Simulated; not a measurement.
# Ag2Be4SBa, PBE: a self-consistent calculation at fixed positions

Program: an electronic-structure code (development build), plane waves with its own PAW datasets. The cell is a stack of two films. It was generated, and needn't be a real material.

## Input

Lengths are in Å, energies in eV and positions fractional. Keys for the starting density, mixing and convergence are left out.

```yaml
crystal:
  lattice:
    - [4.472262, 0.021282, -0.004762]
    - [2.2177, -3.837123, 0.005526]
    - [-0.008444, -0.016189, 8.013919]
  atoms:
    - { symbol: Ag, position: [0.770301, 0.163715, 0.262501] }
    - { symbol: Ag, position: [0.118708, 0.477623, 0.354806] }
    - { symbol: Be, position: [0.281479, 0.648184, 0.093539] }
    - { symbol: Be, position: [0.437467, 0.821757, 0.310872] }
    - { symbol: Be, position: [0.728118, 0.694626, 0.08938] }
    - { symbol: Be, position: [0.255757, 0.189797, 0.090372] }
    - { symbol: S, position: [0.287247, 0.350916, 0.870543] }
    - { symbol: Ba, position: [0.961496, 0.056854, 0.645733] }
kpoints:
  mp_grid: { grid: [5, 5, 3], shift: [0.5, 0.0, 0.0] }
magnetization:
  spin_polarized: false
scf:
  occupations: { method: fermi_dirac }
  lower_state_search: "off"
hamiltonian:
  pseudopotentials: { kind: paw }
  xc: pbe
basis:
  ecutwfc: 420
```

## Result

- Free energy: -22404.0554 eV per cell, -2800.5069 eV per atom (its zero depends on the PAW datasets)
- Energy extrapolated to zero smearing: -22404.0130 eV per cell
- Valence electrons: 62
- k-points at the start of the run: 38
- Spin: not polarised

Electrons near each atom are the smooth valence density's integral over a sphere (radii in Å: Ag 1.40, Be 1.31, S 1.32, Ba 1.40). The spheres may overlap, only waves up to 11 Å⁻¹ are summed, and the values aren't ionic charges.

| Atom | Electrons |
|---|---|
| Ag 1 | 18.33 |
| Ag 2 | 18.34 |
| Be 3 | 2.21 |
| Be 4 | 1.97 |
| Be 5 | 1.94 |
| Be 6 | 2.53 |
| S 7 | 5.46 |
| Ba 8 | 7.40 |

Long-wave Fourier components of the smooth valence density, as its integral over the cell times exp(-iG·r), in electrons:

| h k l | d, Å | Re | Im |
|---|---|---|---|
| 0 0 1 | 8.014 | -10.1 | -25.8 |
| 0 0 2 | 4.007 | -19.5 | 13.5 |
| 1 0 0 | 3.883 | 15.4 | 0.73 |
| 1 1 0 | 3.851 | 3.00 | 15.2 |
| 0 1 0 | 3.848 | -4.56 | -17.7 |
| 1 0 -1 | 3.499 | -16.6 | 7.30 |
| 1 0 1 | 3.489 | -2.50 | -4.84 |
| 0 1 1 | 3.474 | -5.53 | 6.95 |
| 1 1 1 | 3.471 | 10.7 | -4.59 |
| 1 1 -1 | 3.470 | -8.05 | -1.94 |
| 0 1 -1 | 3.463 | 12.7 | -3.95 |
| 1 0 -2 | 2.794 | -12.8 | -15.1 |
| 1 0 2 | 2.783 | 4.27 | -4.44 |
| 0 1 2 | 2.781 | 0.25 | -3.43 |

This state isn't known to be the ground state.
